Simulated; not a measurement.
# O4ClGdBi2, PBE: a self-consistent calculation at fixed positions

Program: an electronic-structure code (development build), plane waves with its own PAW datasets. The cell is a known structure type with other elements put in, then strained and with its atoms displaced. It was generated, and needn't be a real material.

## Input

Lengths are in Å, energies in eV and positions fractional. Keys for the starting density, mixing and convergence are left out.

```yaml
crystal:
  lattice:
    - [3.917208, 0.004282, 0.028377]
    - [0.004282, 3.827744, 0.051643]
    - [0.06681, 0.121585, 9.45161]
  atoms:
    - { symbol: O, position: [0.47409, 0.018472, 0.855812] }
    - { symbol: O, position: [0.953901, 0.53001, 0.829334] }
    - { symbol: O, position: [0.473237, 0.024049, 0.154185] }
    - { symbol: O, position: [0.013744, 0.531884, 0.14566] }
    - { symbol: Cl, position: [0.991149, 0.974162, 0.502665] }
    - { symbol: Gd, position: [0.96609, 0.971921, 0.01363] }
    - { symbol: Bi, position: [0.497556, 0.48458, 0.723209] }
    - { symbol: Bi, position: [0.482303, 0.469657, 0.258018] }
kpoints:
  mp_grid: { grid: [5, 5, 2], shift: [0.5, 0.0, 0.5] }
magnetization:
  spin_polarized: false
scf:
  occupations: { method: fermi_dirac }
  lower_state_search: "off"
hamiltonian:
  pseudopotentials: { kind: paw }
  xc: pbe
basis:
  ecutwfc: 420
```

## Result

- Free energy: -37471.7411 eV per cell, -4683.9676 eV per atom (its zero depends on the PAW datasets)
- Energy extrapolated to zero smearing: -37471.3753 eV per cell
- Valence electrons: 79
- k-points at the start of the run: 25
- Spin: not polarised

Electrons near each atom are the smooth valence density's integral over a sphere (radii in Å: O 0.95, Cl 1.28, Gd 1.40, Bi 1.40). The spheres may overlap, only waves up to 11 Å⁻¹ are summed, and the values aren't ionic charges.

| Atom | Electrons |
|---|---|
| O 1 | 5.65 |
| O 2 | 5.67 |
| O 3 | 5.78 |
| O 4 | 5.76 |
| Cl 5 | 6.16 |
| Gd 6 | 15.96 |
| Bi 7 | 12.77 |
| Bi 8 | 12.89 |

Long-wave Fourier components of the smooth valence density, as its integral over the cell times exp(-iG·r), in electrons:

| h k l | d, Å | Re | Im |
|---|---|---|---|
| 0 0 1 | 9.448 | 20.4 | -1.13 |
| 0 0 2 | 4.724 | -9.81 | -5.49 |
| 1 0 0 | 3.917 | -2.44 | 1.04 |
| 0 1 0 | 3.827 | -2.01 | 0.84 |
| 1 0 1 | 3.637 | 6.72 | 1.44 |
| 1 0 -1 | 3.600 | 11.2 | 2.25 |
| 0 1 1 | 3.580 | 9.25 | 0.30 |
| 0 1 -1 | 3.515 | 10.9 | 3.38 |
| 0 0 3 | 3.150 | -5.68 | -2.96 |
| 1 0 2 | 3.037 | 27.2 | 2.30 |
| 0 1 2 | 3.013 | 30.0 | 4.87 |
| 1 0 -2 | 2.994 | 29.0 | 4.17 |
| 0 1 -2 | 2.936 | 28.7 | 3.43 |
| 1 1 0 | 2.740 | 8.96 | 7.75 |

This state isn't known to be the ground state.
